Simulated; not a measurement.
# S8Be5Mo2, PBE: a self-consistent calculation at fixed positions

Program: an electronic-structure code (development build), plane waves with its own PAW datasets. The cell is a crystal's, with a point defect. It was generated, and needn't be a real material.

## Input

Lengths are in Å, energies in eV and positions fractional. Keys for the starting density, mixing and convergence are left out.

```yaml
crystal:
  lattice:
    - [5.190061, 0.013269, 0.013282]
    - [-2.583539, 4.447672, 0.003785]
    - [0.025807, 0.023392, 10.060516]
  atoms:
    - { symbol: S, position: [0.668791, 0.332972, 0.245727] }
    - { symbol: S, position: [0.327229, 0.661114, 0.754653] }
    - { symbol: Be, position: [0.002567, 0.010964, 0.992672] }
    - { symbol: Be, position: [0.005794, 0.009771, 0.496162] }
    - { symbol: S, position: [0.671725, 0.01116, 0.998784] }
    - { symbol: S, position: [0.330157, 0.319334, 0.498687] }
    - { symbol: S, position: [0.995383, 0.67624, 0.991786] }
    - { symbol: S, position: [0.676079, 0.003072, 0.500631] }
    - { symbol: S, position: [0.321154, 0.317691, 0.0008] }
    - { symbol: S, position: [0.999795, 0.660729, 0.504864] }
    - { symbol: Mo, position: [0.335352, 0.678349, 0.243655] }
    - { symbol: Mo, position: [0.674883, 0.337167, 0.748702] }
    - { symbol: Be, position: [0.33855, 0.669993, 0.565939] }
    - { symbol: Be, position: [0.676698, 0.341524, 0.071158] }
    - { symbol: Be, position: [0.661767, 0.318162, 0.430698] }
kpoints:
  mp_grid: { grid: [4, 4, 2], shift: [0.0, 0.0, 0.0] }
magnetization:
  spin_polarized: false
scf:
  occupations: { method: fermi_dirac }
  lower_state_search: "off"
hamiltonian:
  pseudopotentials: { kind: paw }
  xc: pbe
basis:
  ecutwfc: 420
```

## Result

- Free energy: -17582.5814 eV per cell, -1172.1721 eV per atom (its zero depends on the PAW datasets)
- Energy extrapolated to zero smearing: -17582.3318 eV per cell
- Valence electrons: 86
- k-points at the start of the run: 20
- Spin: not polarised

Electrons near each atom are the smooth valence density's integral over a sphere (radii in Å: S 1.32, Be 1.31, Mo 1.40). The spheres may overlap, only waves up to 11 Å⁻¹ are summed, and the values aren't ionic charges.

| Atom | Electrons |
|---|---|
| S 1 | 5.60 |
| S 2 | 5.28 |
| Be 3 | 4.40 |
| Be 4 | 4.24 |
| S 5 | 5.66 |
| S 6 | 5.94 |
| S 7 | 5.65 |
| S 8 | 5.96 |
| S 9 | 5.67 |
| S 10 | 5.85 |
| Mo 11 | 12.04 |
| Mo 12 | 12.02 |
| Be 13 | 3.84 |
| Be 14 | 4.04 |
| Be 15 | 3.93 |

Long-wave Fourier components of the smooth valence density, as its integral over the cell times exp(-iG·r), in electrons:

| h k l | d, Å | Re | Im |
|---|---|---|---|
| 0 0 1 | 10.060 | -0.84 | -0.30 |
| 0 0 2 | 5.030 | 1.47 | -1.65 |
| 1 0 0 | 4.494 | -12.7 | 1.37 |
| 1 -1 0 | 4.474 | -14.6 | -1.47 |
| 0 1 0 | 4.454 | -12.7 | -1.46 |
| 1 0 1 | 4.114 | -8.79 | 1.67 |
| 1 0 -1 | 4.093 | 9.68 | -0.73 |
| 1 -1 1 | 4.091 | 9.32 | -0.29 |
| 1 -1 -1 | 4.085 | -8.45 | -1.04 |
| 0 1 1 | 4.080 | 9.46 | -1.23 |
| 0 1 -1 | 4.066 | -8.49 | 0.41 |
| 1 0 2 | 3.363 | 11.9 | 1.14 |
| 0 0 3 | 3.353 | -1.63 | -0.10 |
| 1 -1 2 | 3.347 | 14.0 | 0.28 |

This state isn't known to be the ground state.
